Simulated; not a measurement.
# NH3, a composed functional: a self-consistent calculation at fixed positions

Program: an electronic-structure code (development build), plane waves with its own PAW datasets. The system is an isolated atom, molecule or cluster in a periodic box.

## Input

Lengths are in Å, energies in eV and positions fractional. Keys for the starting density, mixing and convergence are left out.

```yaml
crystal:
  lattice:
    - [8.473517, 0.0, 0.0]
    - [0.0, 9.109864, 0.0]
    - [0.0, 0.0, 8.758566]
  atoms:
    - { symbol: "N", position: [0.458972233, 0.502811741, 0.497680048] }
    - { symbol: H, position: [0.44435525, 0.413315906, 0.567514013] }
    - { symbol: H, position: [0.490065697, 0.586684094, 0.570106388] }
    - { symbol: H, position: [0.55564475, 0.483809369, 0.429893612] }
kpoints:
  mp_grid: { grid: [1, 1, 1], shift: [0.0, 0.0, 0.0] }
magnetization:
  spin_polarized: false
scf:
  occupations: { method: cold, width: 0.0351 }
  lower_state_search: "off"
hamiltonian:
  pseudopotentials: { kind: paw }
  xc: { exchange: { b88: 0.87, pbe: 0.13 }, correlation: pbe }
basis:
  ecutwfc: 420
```

## Result

- Free energy: -433.7451 eV per cell, -108.4363 eV per atom (its zero depends on the PAW datasets)
- Energy extrapolated to zero smearing: -433.7451 eV per cell
- Valence electrons: 8
- k-points at the start of the run: 1
- Spin: not polarised

Electrons near each atom are the smooth valence density's integral over a sphere (radii in Å: N 1.02, H 0.66). The spheres may overlap, only waves up to 11 Å⁻¹ are summed, and the values aren't ionic charges.

| Atom | Electrons |
|---|---|
| N 1 | 5.41 |
| H 2 | 0.95 |
| H 3 | 0.95 |
| H 4 | 0.95 |

Long-wave Fourier components of the smooth valence density, as its integral over the cell times exp(-iG·r), in electrons:

| h k l | d, Å | Re | Im |
|---|---|---|---|
| 0 1 0 | 9.110 | -7.40 | 0.03 |
| 0 0 1 | 8.759 | -7.37 | 0.21 |
| 1 0 0 | 8.473 | -7.24 | -1.42 |
| 0 1 1 | 6.314 | 6.81 | -0.16 |
| 0 1 -1 | 6.314 | 6.85 | 0.10 |
| 1 1 0 | 6.205 | 6.68 | 1.27 |
| 1 -1 0 | 6.205 | 6.73 | 1.35 |
| 1 0 1 | 6.090 | 6.81 | 1.12 |
| 1 0 -1 | 6.090 | 6.54 | 1.55 |
| 1 1 1 | 5.063 | -6.27 | -1.11 |
| 1 1 -1 | 5.063 | -6.08 | -1.29 |
| 1 -1 1 | 5.063 | -6.37 | -1.09 |
| 1 -1 -1 | 5.063 | -6.08 | -1.46 |
| 0 2 0 | 4.555 | 5.90 | -0.04 |

This state isn't known to be the ground state.
